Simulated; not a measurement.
# SnO2K2Cl4, BLYP with spin-orbit coupling: a self-consistent calculation at fixed positions

Program: an electronic-structure code (development build), plane waves with its own PAW datasets. The cell is a known structure type with other elements put in, at an estimated volume. It was generated, and needn't be a real material.

## Input

Lengths are in Å, energies in eV and positions fractional. Keys for the starting density, mixing and convergence are left out.

```yaml
crystal:
  lattice:
    - [-3.541737, 3.541737, 4.433504]
    - [3.541737, -3.541737, 4.433504]
    - [3.541737, 3.541737, -4.433504]
  atoms:
    - { symbol: Sn, position: [0.0, 0.0, 0.0] }
    - { symbol: O, position: [0.212, 0.212, 0.0] }
    - { symbol: O, position: [0.788, 0.788, 0.0] }
    - { symbol: K, position: [0.75, 0.25, 0.5] }
    - { symbol: K, position: [0.25, 0.75, 0.5] }
    - { symbol: Cl, position: [0.23, 0.23, 0.46] }
    - { symbol: Cl, position: [0.23, 0.77, 0.0] }
    - { symbol: Cl, position: [0.77, 0.77, 0.54] }
    - { symbol: Cl, position: [0.77, 0.23, 0.0] }
kpoints:
  mp_grid: { grid: [3, 3, 4], shift: [0.5, 0.5, 0.5] }
magnetization:
  noncollinear: true
  spin_orbit: true
scf:
  occupations: { method: fermi_dirac }
hamiltonian:
  pseudopotentials: { kind: paw_fr }
  xc: blyp
basis:
  ecutwfc: 420
```

## Result

- Free energy: -14609.5031 eV per cell, -1623.2781 eV per atom (its zero depends on the PAW datasets)
- Energy extrapolated to zero smearing: -14609.3364 eV per cell
- Valence electrons: 72
- k-points at the start of the run: 12
- Spin: spinor wavefunctions, with every site's spin moment under 0.01 μB

Electrons near each atom are the smooth valence density's integral over a sphere (radii in Å: Sn 1.40, O 0.95, K 1.40, Cl 1.28). The spheres may overlap, only waves up to 11 Å⁻¹ are summed, and the values aren't ionic charges.

| Atom | Electrons |
|---|---|
| Sn 1 | 13.30 |
| O 2 | 5.51 |
| O 3 | 5.51 |
| K 4 | 7.79 |
| K 5 | 7.79 |
| Cl 6 | 6.29 |
| Cl 7 | 6.29 |
| Cl 8 | 6.29 |
| Cl 9 | 6.29 |

Long-wave Fourier components of the smooth valence density, as its integral over the cell times exp(-iG·r), in electrons:

| h k l | d, Å | Re | Im |
|---|---|---|---|
| 0 1 0 | 5.534 | 16.8 | 0.00 |
| 0 1 -1 | 5.534 | 16.8 | 0.00 |
| 1 0 0 | 5.534 | 16.8 | 0.00 |
| 1 0 -1 | 5.534 | 16.8 | 0.00 |
| 0 0 1 | 5.009 | 8.50 | 0.00 |
| 1 -1 0 | 5.009 | 8.50 | 0.00 |
| 1 1 -1 | 4.434 | 8.38 | 0.00 |
| 1 -1 1 | 3.542 | 13.7 | 0.00 |
| 1 -1 -1 | 3.542 | 13.7 | 0.00 |
| 0 2 -1 | 3.320 | 11.5 | 0.00 |
| 1 1 0 | 3.320 | 11.5 | 0.00 |
| 1 1 -2 | 3.320 | 11.5 | 0.00 |
| 2 0 -1 | 3.320 | 11.5 | 0.00 |
| 0 1 1 | 2.983 | 8.35 | 0.00 |

A later search on this cell and these settings reached a state 37 meV per atom lower, so the state above isn't the ground state.
